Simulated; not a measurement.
# Ir4Sr2, a composed functional: a self-consistent calculation at fixed positions

Program: an electronic-structure code (development build), plane waves with its own PAW datasets. The cell is strained, with displaced atoms. It was generated, and needn't be a real material.

## Input

Lengths are in Å, energies in eV and positions fractional. Keys for the starting density, mixing and convergence are left out.

```yaml
crystal:
  lattice:
    - [-0.12221, 3.822256, 3.996901]
    - [3.778157, -0.095275, 3.969965]
    - [3.744324, 3.761488, -0.061442]
  atoms:
    - { symbol: Ir, position: [0.629082, 0.68343, 0.540343] }
    - { symbol: Ir, position: [0.156061, 0.609717, 0.630545] }
    - { symbol: Ir, position: [0.63919, 0.616004, 0.139917] }
    - { symbol: Ir, position: [0.585315, 0.128403, 0.620843] }
    - { symbol: Sr, position: [0.015403, 0.0014, 0.975297] }
    - { symbol: Sr, position: [0.255071, 0.221098, 0.298256] }
kpoints:
  mp_grid: { grid: [2, 2, 2], shift: [0, 0, 0] }
magnetization:
  spin_polarized: false
scf:
  occupations: { method: cold, width: 0.0171 }
hamiltonian:
  pseudopotentials: { kind: paw }
  xc: { preset: r2scan0, exx: 0.384 }
basis:
  ecutwfc: 500
```

## Result

The hybrid ran on the mesh above. Its free energy and density were then corrected to a 4×4×4 mesh, by adding the change that an r2SCAN run showed between the two meshes.

- Free energy: -54880.9767 eV per cell, -9146.8294 eV per atom (its zero depends on the PAW datasets)
- Valence electrons: 88
- k-points at the start of the run: 8
- Spin: not polarised

Electrons near each atom are the smooth valence density's integral over a sphere (radii in Å: Ir 1.40, Sr 1.40). The spheres may overlap, only waves up to 11 Å⁻¹ are summed, and the values aren't ionic charges.

| Atom | Electrons |
|---|---|
| Ir 1 | 16.28 |
| Ir 2 | 16.07 |
| Ir 3 | 16.17 |
| Ir 4 | 16.11 |
| Sr 5 | 8.15 |
| Sr 6 | 8.26 |

Long-wave Fourier components of the smooth valence density, as its integral over the cell times exp(-iG·r), in electrons:

| h k l | d, Å | Re | Im |
|---|---|---|---|
| 1 0 0 | 4.573 | -15.3 | 8.15 |
| 0 1 0 | 4.532 | -8.43 | 13.2 |
| 0 0 1 | 4.473 | -18.4 | 6.55 |
| 1 1 1 | 4.381 | -12.0 | -10.0 |
| 1 1 0 | 4.013 | -6.78 | -0.92 |
| 1 0 1 | 3.837 | 14.5 | 3.78 |
| 0 1 1 | 3.819 | 3.06 | 1.77 |
| 1 0 -1 | 2.799 | 6.49 | -1.30 |
| 0 1 -1 | 2.787 | 4.24 | -5.66 |
| 1 -1 0 | 2.764 | 7.93 | 0.72 |
| 2 1 1 | 2.760 | 7.21 | 3.39 |
| 1 2 1 | 2.736 | 8.45 | -0.79 |
| 1 1 2 | 2.653 | 8.72 | -3.46 |
| 2 1 0 | 2.417 | 20.8 | 6.56 |

This state isn't known to be the ground state.
